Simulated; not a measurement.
# CuRuSb2, r2SCAN: a self-consistent calculation at fixed positions

Program: an electronic-structure code (development build), plane waves with its own PAW datasets. The cell is a known structure type with other elements put in, then strained and with its atoms displaced. It was generated, and needn't be a real material.

## Input

Lengths are in Å, energies in eV and positions fractional. Keys for the starting density, mixing and convergence are left out.

```yaml
crystal:
  lattice:
    - [3.946663, 0.123571, -0.027732]
    - [-1.866316, 3.586107, -0.039292]
    - [-0.035174, -0.077855, 5.296042]
  atoms:
    - { symbol: Cu, position: [0.004738, 0.965934, 0.010059] }
    - { symbol: Ru, position: [0.950089, 0.997482, 0.51745] }
    - { symbol: Sb, position: [0.346023, 0.660117, 0.25514] }
    - { symbol: Sb, position: [0.683334, 0.275938, 0.763008] }
kpoints:
  mp_grid: { grid: [5, 5, 4], shift: [0.0, 0.0, 0.5] }
magnetization:
  spin_polarized: false
scf:
  occupations: { method: fermi_dirac }
  lower_state_search: "off"
hamiltonian:
  pseudopotentials: { kind: paw }
  xc: r2scan
basis:
  ecutwfc: 500
```

## Result

- Free energy: -25519.0989 eV per cell, -6379.7747 eV per atom (its zero depends on the PAW datasets)
- Energy extrapolated to zero smearing: -25519.0595 eV per cell
- Valence electrons: 65
- k-points at the start of the run: 50
- Spin: not polarised

Electrons near each atom are the smooth valence density's integral over a sphere (radii in Å: Cu 1.40, Ru 1.40, Sb 1.40). The spheres may overlap, only waves up to 11 Å⁻¹ are summed, and the values aren't ionic charges.

| Atom | Electrons |
|---|---|
| Cu 1 | 18.81 |
| Ru 2 | 15.52 |
| Sb 3 | 13.22 |
| Sb 4 | 13.41 |

Long-wave Fourier components of the smooth valence density, as its integral over the cell times exp(-iG·r), in electrons:

| h k l | d, Å | Re | Im |
|---|---|---|---|
| 0 0 1 | 5.294 | 4.39 | 0.36 |
| 0 1 0 | 3.642 | 19.6 | 2.05 |
| 1 0 0 | 3.557 | 16.4 | 3.92 |
| 1 -1 0 | 3.382 | 13.2 | 3.13 |
| 0 1 -1 | 3.041 | -12.0 | -1.50 |
| 1 0 -1 | 2.987 | 20.9 | -4.10 |
| 0 1 1 | 2.961 | 20.8 | 5.44 |
| 1 0 1 | 2.919 | -10.0 | -1.04 |
| 1 -1 1 | 2.853 | 16.4 | -10.5 |
| 1 -1 -1 | 2.846 | -7.31 | -3.22 |
| 0 0 2 | 2.647 | 6.22 | -1.82 |
| 0 1 -2 | 2.171 | 21.6 | 6.83 |
| 1 0 -2 | 2.150 | 24.3 | 4.69 |
| 1 1 0 | 2.125 | 30.1 | 5.60 |

This state isn't known to be the ground state.
